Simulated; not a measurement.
# Pd2LiSn, r2SCAN: a self-consistent calculation at fixed positions

Program: an electronic-structure code (development build), plane waves with its own PAW datasets. The cell is a known structure type with other elements put in, at an estimated volume. It was generated, and needn't be a real material.

## Input

Lengths are in Å, energies in eV and positions fractional. Keys for the starting density, mixing and convergence are left out.

```yaml
crystal:
  lattice:
    - [0.0, 3.068491, 3.068491]
    - [3.068491, 0.0, 3.068491]
    - [3.068491, 3.068491, 0.0]
  atoms:
    - { symbol: Pd, position: [0.25, 0.25, 0.25] }
    - { symbol: Pd, position: [0.75, 0.75, 0.75] }
    - { symbol: Li, position: [0.5, 0.5, 0.5] }
    - { symbol: Sn, position: [0.0, 0.0, 0.0] }
kpoints:
  mp_grid: { grid: [5, 5, 5], shift: [0.0, 0.0, 0.0] }
magnetization:
  spin_polarized: false
scf:
  occupations: { method: fermi_dirac }
  lower_state_search: "off"
hamiltonian:
  pseudopotentials: { kind: paw }
  xc: r2scan
basis:
  ecutwfc: 500
```

## Result

- Free energy: -20217.7319 eV per cell, -5054.4330 eV per atom (its zero depends on the PAW datasets)
- Energy extrapolated to zero smearing: -20217.7067 eV per cell
- Valence electrons: 53
- k-points at the start of the run: 10
- Spin: not polarised

Electrons near each atom are the smooth valence density's integral over a sphere (radii in Å: Pd 1.40, Li 1.40, Sn 1.40). The spheres may overlap, only waves up to 11 Å⁻¹ are summed, and the values aren't ionic charges.

| Atom | Electrons |
|---|---|
| Pd 1 | 17.53 |
| Pd 2 | 17.53 |
| Li 3 | 3.12 |
| Sn 4 | 12.55 |

Long-wave Fourier components of the smooth valence density, as its integral over the cell times exp(-iG·r), in electrons:

| h k l | d, Å | Re | Im |
|---|---|---|---|
| 1 1 1 | 3.543 | 7.20 | 0.00 |
| 0 0 1 | 3.543 | 7.20 | 0.00 |
| 0 1 0 | 3.543 | 7.20 | 0.00 |
| 1 0 0 | 3.543 | 7.20 | 0.00 |
| 0 1 1 | 3.068 | -13.6 | 0.00 |
| 1 0 1 | 3.068 | -13.6 | 0.00 |
| 1 1 0 | 3.068 | -13.6 | 0.00 |
| 0 1 -1 | 2.170 | 23.9 | 0.00 |
| 1 0 -1 | 2.170 | 23.9 | 0.00 |
| 1 1 2 | 2.170 | 23.9 | 0.00 |
| 1 2 1 | 2.170 | 23.9 | 0.00 |
| 1 -1 0 | 2.170 | 23.9 | 0.00 |
| 2 1 1 | 2.170 | 23.9 | 0.00 |
| 0 1 2 | 1.850 | 3.24 | 0.00 |

This state isn't known to be the ground state.
